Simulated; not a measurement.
# LaAu, PBE with spin-orbit coupling: a self-consistent calculation at fixed positions

Program: an electronic-structure code (development build), plane waves with its own PAW datasets. The cell is a known structure type with other elements put in, at an estimated volume. It was generated, and needn't be a real material.

## Input

Lengths are in Å, energies in eV and positions fractional. Keys for the starting density, mixing and convergence are left out.

```yaml
crystal:
  lattice:
    - [3.764295, 0.0, 0.0]
    - [0.0, 3.764295, 0.0]
    - [0.0, 0.0, 3.764295]
  atoms:
    - { symbol: La, position: [0.5, 0.5, 0.5] }
    - { symbol: Au, position: [0.0, 0.0, 0.0] }
kpoints:
  mp_grid: { grid: [5, 5, 5], shift: [0.5, 0.5, 0.5] }
magnetization:
  noncollinear: true
  spin_orbit: true
scf:
  occupations: { method: cold, width: 0.2638 }
hamiltonian:
  pseudopotentials: { kind: paw_fr }
  xc: pbe
basis:
  ecutwfc: 420
```

## Result

- Free energy: -19443.7840 eV per cell, -9721.8920 eV per atom (its zero depends on the PAW datasets)
- Energy extrapolated to zero smearing: -19443.7821 eV per cell
- Valence electrons: 30
- k-points at the start of the run: 10
- Spin: spinor wavefunctions, with every site's spin moment under 0.01 μB

Electrons near each atom are the smooth valence density's integral over a sphere (radii in Å: La 1.40, Au 1.40). The spheres may overlap, only waves up to 11 Å⁻¹ are summed, and the values aren't ionic charges.

| Atom | Electrons |
|---|---|
| La 1 | 8.19 |
| Au 2 | 17.85 |

Long-wave Fourier components of the smooth valence density, as the integral over the cell of the density times exp(-iG·r), in electrons:

| h k l | d, Å | Re | Im |
|---|---|---|---|
| 0 0 1 | 3.764 | 8.38 | 0.00 |
| 0 1 0 | 3.764 | 8.38 | 0.00 |
| 1 0 0 | 3.764 | 8.38 | 0.00 |
| 0 1 1 | 2.662 | 13.5 | 0.00 |
| 0 1 -1 | 2.662 | 13.5 | 0.00 |
| 1 0 1 | 2.662 | 13.5 | 0.00 |
| 1 0 -1 | 2.662 | 13.5 | 0.00 |
| 1 1 0 | 2.662 | 13.5 | 0.00 |
| 1 -1 0 | 2.662 | 13.5 | 0.00 |
| 1 1 1 | 2.173 | 5.94 | 0.00 |
| 1 1 -1 | 2.173 | 5.94 | 0.00 |
| 1 -1 1 | 2.173 | 5.94 | 0.00 |
| 1 -1 -1 | 2.173 | 5.94 | 0.00 |
| 0 0 2 | 1.882 | 7.32 | 0.00 |

This state isn't known to be the ground state.
